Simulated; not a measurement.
# Ag6RhTe2, PBE: a self-consistent calculation at fixed positions

Program: an electronic-structure code (development build), plane waves with its own PAW datasets. The cell is a known structure type with other elements put in, at an estimated volume. It was generated, and needn't be a real material.

## Input

Lengths are in Å, energies in eV and positions fractional. Keys for the starting density, mixing and convergence are left out.

```yaml
crystal:
  lattice:
    - [3.876601, 6.714466, 0.0]
    - [-3.876601, 6.714466, 0.0]
    - [0.0, 0.0, 3.855405]
  atoms:
    - { symbol: Ag, position: [0.242, 0.758, 0.0] }
    - { symbol: Ag, position: [0.758, 0.0, 0.0] }
    - { symbol: Ag, position: [0.0, 0.242, 0.0] }
    - { symbol: Ag, position: [0.6068, 0.3932, 0.5] }
    - { symbol: Ag, position: [0.3932, 0.0, 0.5] }
    - { symbol: Ag, position: [0.0, 0.6068, 0.5] }
    - { symbol: Rh, position: [0.0, 0.0, 0.5] }
    - { symbol: Te, position: [0.3333, 0.3334, 0.0] }
    - { symbol: Te, position: [0.6667, 0.6666, 0.0] }
kpoints:
  mp_grid: { grid: [3, 3, 5], shift: [0.0, 0.0, 0.0] }
magnetization:
  spin_polarized: false
scf:
  occupations: { method: fermi_dirac, width: 0.0532 }
  lower_state_search: "off"
hamiltonian:
  pseudopotentials: { kind: paw }
  xc: pbe
basis:
  ecutwfc: 420
```

## Result

- Free energy: -65903.5915 eV per cell, -7322.6213 eV per atom (its zero depends on the PAW datasets)
- Energy extrapolated to zero smearing: -65903.5550 eV per cell
- Valence electrons: 163
- k-points at the start of the run: 12
- Spin: not polarised

Electrons near each atom are the smooth valence density's integral over a sphere (radii in Å: Ag 1.40, Rh 1.40, Te 1.40). The spheres may overlap, only waves up to 11 Å⁻¹ are summed, and the values aren't ionic charges.

| Atom | Electrons |
|---|---|
| Ag 1 | 17.98 |
| Ag 2 | 17.98 |
| Ag 3 | 17.98 |
| Ag 4 | 17.87 |
| Ag 5 | 17.87 |
| Ag 6 | 17.87 |
| Rh 7 | 16.13 |
| Te 8 | 14.02 |
| Te 9 | 14.02 |

Long-wave Fourier components of the smooth valence density, as its integral over the cell times exp(-iG·r), in electrons:

| h k l | d, Å | Re | Im |
|---|---|---|---|
| 0 1 0 | 6.715 | 10.6 | 0.00 |
| 1 1 0 | 6.715 | 10.6 | 0.00 |
| 1 0 0 | 6.715 | 10.6 | 0.00 |
| 1 2 0 | 3.877 | 2.59 | -4.72 |
| 1 -1 0 | 3.877 | 2.59 | -4.72 |
| 2 1 0 | 3.877 | 2.59 | 4.72 |
| 0 0 1 | 3.855 | 9.79 | 0.00 |
| 0 2 0 | 3.357 | 7.72 | 0.00 |
| 2 2 0 | 3.357 | 7.70 | 0.00 |
| 2 0 0 | 3.357 | 7.70 | 0.00 |
| 0 1 1 | 3.343 | 0.73 | 0.00 |
| 0 1 -1 | 3.343 | 0.73 | 0.00 |
| 1 0 1 | 3.343 | 0.74 | 0.00 |
| 1 0 -1 | 3.343 | 0.74 | 0.00 |

This state isn't known to be the ground state.
